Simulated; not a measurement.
# Ti6Hg2, r2SCAN +U: a self-consistent calculation at fixed positions

Program: an electronic-structure code (development build), plane waves with its own PAW datasets. The cell is a slab in vacuum. It was generated, and needn't be a real material.

## Input

Lengths are in Å, energies in eV and positions fractional. Keys for the starting density, mixing and convergence are left out.

```yaml
crystal:
  lattice:
    - [4.041332, 0.0, 0.0]
    - [0.085661, -4.026778, 0.0]
    - [0.0, 0.0, 23.24463299]
  atoms:
    - { symbol: Ti, position: [0.975883, 0.511145, 0.36723794] }
    - { symbol: Ti, position: [0.983596, 0.471372, 0.54886655] }
    - { symbol: Ti, position: [0.469622, 0.502432, 0.45746281] }
    - { symbol: Ti, position: [0.449108, 0.455153, 0.62699398] }
    - { symbol: Ti, position: [0.461257, 0.930549, 0.36567581] }
    - { symbol: Ti, position: [0.451447, 0.977917, 0.54100685] }
    - { symbol: Hg, position: [0.965414, 0.996995, 0.45333406] }
    - { symbol: Hg, position: [0.988101, 0.046632, 0.63432419] }
kpoints:
  mp_grid: { grid: [5, 5, 1], shift: [0.5, 0.0, 0.0] }
magnetization:
  spin_polarized: false
scf:
  occupations: { method: fermi_dirac }
  lower_state_search: "off"
hamiltonian:
  pseudopotentials: { kind: paw }
  xc: r2scan
  hubbard:
    projectors: all-electron-ortho-atomic
    sites: [{ species: Ti, l: d, u_eff: 2.29 }]
efield:
  axis: 3
  dipole_correction: true
basis:
  ecutwfc: 500
```

## Result

- Free energy: -42663.6791 eV per cell, -5332.9599 eV per atom (its zero depends on the PAW datasets)
- Energy extrapolated to zero smearing: -42663.5171 eV per cell
- Valence electrons: 112
- k-points at the start of the run: 13
- Spin: not polarised

Electrons near each atom are the smooth valence density's integral over a sphere (radii in Å: Ti 1.40, Hg 1.40). The spheres may overlap, only waves up to 11 Å⁻¹ are summed, and the values aren't ionic charges.

| Atom | Electrons |
|---|---|
| Ti 1 | 10.77 |
| Ti 2 | 11.02 |
| Ti 3 | 10.93 |
| Ti 4 | 10.86 |
| Ti 5 | 10.76 |
| Ti 6 | 10.98 |
| Hg 7 | 19.03 |
| Hg 8 | 18.88 |

Eigenvalues of the Hubbard occupation matrices (for one spin):

- Ti 1 3d: 0.11 0.27 0.30 0.37 0.40
- Ti 2 3d: 0.17 0.26 0.28 0.37 0.45
- Ti 3 3d: 0.16 0.28 0.32 0.35 0.39
- Ti 4 3d: 0.19 0.23 0.29 0.35 0.41
- Ti 5 3d: 0.12 0.28 0.32 0.35 0.38
- Ti 6 3d: 0.16 0.25 0.28 0.40 0.43

Long-wave Fourier components of the smooth valence density, as its integral over the cell times exp(-iG·r), in electrons:

| h k l | d, Å | Re | Im |
|---|---|---|---|
| 0 0 1 | 23.245 | -90.5 | 3.40 |
| 0 0 2 | 11.622 | 40.5 | -3.56 |
| 0 0 3 | 7.748 | 6.97 | -0.52 |
| 0 0 4 | 5.811 | -26.8 | 6.82 |
| 0 0 5 | 4.649 | 16.7 | -11.6 |
| 1 0 0 | 4.040 | 13.5 | -2.64 |
| 0 1 0 | 4.027 | 11.7 | -2.43 |
| 1 0 1 | 3.981 | -8.90 | 5.77 |
| 1 0 -1 | 3.981 | -11.7 | -1.88 |
| 0 1 1 | 3.968 | -0.63 | 4.59 |
| 0 1 -1 | 3.968 | -17.7 | -1.31 |
| 0 0 6 | 3.874 | 5.68 | 12.3 |
| 1 0 2 | 3.816 | 0.47 | -3.86 |
| 1 0 -2 | 3.816 | 5.57 | 3.25 |

This state isn't known to be the ground state.
